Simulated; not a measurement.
# Pd4Pb2La4, PBE: a self-consistent calculation at fixed positions

Program: an electronic-structure code (development build), plane waves with its own PAW datasets. The cell is disordered. It was generated, and needn't be a real material.

## Input

Lengths are in Å, energies in eV and positions fractional. Keys for the starting density, mixing and convergence are left out.

```yaml
crystal:
  lattice:
    - [6.77985, 0.571438, 0.034163]
    - [0.893362, 6.856978, 0.411778]
    - [0.301386, -1.026082, 5.552532]
  atoms:
    - { symbol: Pd, position: [0.277442, 0.099835, 0.160815] }
    - { symbol: Pd, position: [0.30687, 0.731788, 0.022872] }
    - { symbol: Pd, position: [0.549717, 0.834658, 0.332451] }
    - { symbol: Pd, position: [0.444671, 0.397151, 0.1588] }
    - { symbol: Pb, position: [0.0265, 0.448401, 0.159229] }
    - { symbol: Pb, position: [0.498722, 0.258049, 0.696205] }
    - { symbol: La, position: [0.815236, 0.128603, 0.284324] }
    - { symbol: La, position: [0.670236, 0.8521, 0.82703] }
    - { symbol: La, position: [0.176437, 0.001113, 0.655805] }
    - { symbol: La, position: [0.098267, 0.523719, 0.662891] }
kpoints:
  mp_grid: { grid: [3, 3, 3], shift: [0.0, 0.5, 0.0] }
magnetization:
  spin_polarized: false
scf:
  occupations: { method: fermi_dirac }
  lower_state_search: "off"
hamiltonian:
  pseudopotentials: { kind: paw }
  xc: pbe
basis:
  ecutwfc: 420
```

## Result

- Free energy: -76704.9617 eV per cell, -7670.4962 eV per atom (its zero depends on the PAW datasets)
- Energy extrapolated to zero smearing: -76704.8204 eV per cell
- Valence electrons: 144
- k-points at the start of the run: 14
- Spin: not polarised

Electrons near each atom are the smooth valence density's integral over a sphere (radii in Å: Pd 1.40, Pb 1.40, La 1.40). The spheres may overlap, only waves up to 11 Å⁻¹ are summed, and the values aren't ionic charges.

| Atom | Electrons |
|---|---|
| Pd 1 | 17.50 |
| Pd 2 | 17.42 |
| Pd 3 | 17.34 |
| Pd 4 | 17.38 |
| Pb 5 | 12.30 |
| Pb 6 | 12.27 |
| La 7 | 8.34 |
| La 8 | 8.36 |
| La 9 | 8.35 |
| La 10 | 8.44 |

Long-wave Fourier components of the smooth valence density, as its integral over the cell times exp(-iG·r), in electrons:

| h k l | d, Å | Re | Im |
|---|---|---|---|
| 0 1 0 | 6.715 | 5.82 | -3.18 |
| 1 0 0 | 6.633 | -29.5 | -31.4 |
| 0 0 1 | 5.604 | 20.5 | -28.8 |
| 1 1 0 | 5.338 | -12.4 | -0.31 |
| 0 1 -1 | 4.598 | -4.95 | 3.34 |
| 1 0 1 | 4.434 | -11.3 | -10.5 |
| 1 -1 0 | 4.275 | -6.89 | 6.98 |
| 1 0 -1 | 4.142 | 2.56 | -29.9 |
| 0 1 1 | 4.058 | -13.7 | 3.33 |
| 1 1 -1 | 3.955 | 24.1 | -6.37 |
| 1 1 1 | 3.781 | -5.71 | 4.87 |
| 1 -1 1 | 3.625 | 10.7 | -3.65 |
| 0 2 0 | 3.358 | -4.88 | 12.6 |
| 2 0 0 | 3.317 | 7.70 | 1.78 |

This state isn't known to be the ground state.
